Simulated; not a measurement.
# Sn2Y2Au2, a composed functional: a self-consistent calculation at fixed positions

Program: an electronic-structure code (development build), plane waves with its own PAW datasets. The cell is a slab in vacuum. It was generated, and needn't be a real material.

## Input

Lengths are in Å, energies in eV and positions fractional. Keys for the starting density, mixing and convergence are left out.

```yaml
crystal:
  lattice:
    - [7.266273, 0.0, 0.0]
    - [0.042455, -4.615455, 0.0]
    - [0.0, 0.0, 19.7133132]
  atoms:
    - { symbol: Sn, position: [0.460168, 0.125244, 0.56881931] }
    - { symbol: Sn, position: [0.947152, 0.583038, 0.50613059] }
    - { symbol: "Y", position: [0.284729, 0.082831, 0.43508803] }
    - { symbol: "Y", position: [0.755825, 0.121764, 0.43118069] }
    - { symbol: Au, position: [0.040275, 0.073619, 0.56473154] }
    - { symbol: Au, position: [0.553842, 0.573846, 0.50163405] }
kpoints:
  mp_grid: { grid: [3, 4, 1], shift: [0.5, 0.5, 0.0] }
magnetization:
  spin_polarized: false
scf:
  occupations: { method: fermi_dirac }
  lower_state_search: "off"
hamiltonian:
  pseudopotentials: { kind: paw }
  xc:
    exchange: { pbe: { weight: 1.0, kappa: 1.23, mu: 0.229 } }
    correlation: lyp
efield:
  axis: 3
  dipole_correction: true
basis:
  ecutwfc: 420
```

## Result

- Free energy: -46107.3171 eV per cell, -7684.5528 eV per atom (its zero depends on the PAW datasets)
- Energy extrapolated to zero smearing: -46107.1840 eV per cell
- Valence electrons: 88
- k-points at the start of the run: 6
- Spin: not polarised

Electrons near each atom are the smooth valence density's integral over a sphere (radii in Å: Sn 1.40, Y 1.40, Au 1.40). The spheres may overlap, only waves up to 11 Å⁻¹ are summed, and the values aren't ionic charges.

| Atom | Electrons |
|---|---|
| Sn 1 | 12.26 |
| Sn 2 | 12.37 |
| Y 3 | 8.80 |
| Y 4 | 8.86 |
| Au 5 | 17.83 |
| Au 6 | 17.95 |

Long-wave Fourier components of the smooth valence density, as its integral over the cell times exp(-iG·r), in electrons:

| h k l | d, Å | Re | Im |
|---|---|---|---|
| 0 0 1 | 19.713 | -81.9 | 5.24 |
| 0 0 2 | 9.857 | 65.6 | -9.69 |
| 1 0 0 | 7.266 | -1.61 | 2.63 |
| 1 0 1 | 6.818 | 4.74 | -0.60 |
| 1 0 -1 | 6.818 | -1.39 | -5.65 |
| 0 0 3 | 6.571 | -44.1 | 12.5 |
| 1 0 2 | 5.849 | -7.26 | -0.16 |
| 1 0 -2 | 5.849 | 3.36 | 9.10 |
| 0 0 4 | 4.928 | 22.7 | -13.1 |
| 1 0 3 | 4.874 | 8.72 | -0.25 |
| 1 0 -3 | 4.874 | -3.67 | -12.2 |
| 0 1 0 | 4.615 | 10.1 | -11.1 |
| 0 1 1 | 4.494 | -5.16 | 12.3 |
| 0 1 -1 | 4.494 | -9.17 | 5.68 |

This state isn't known to be the ground state.
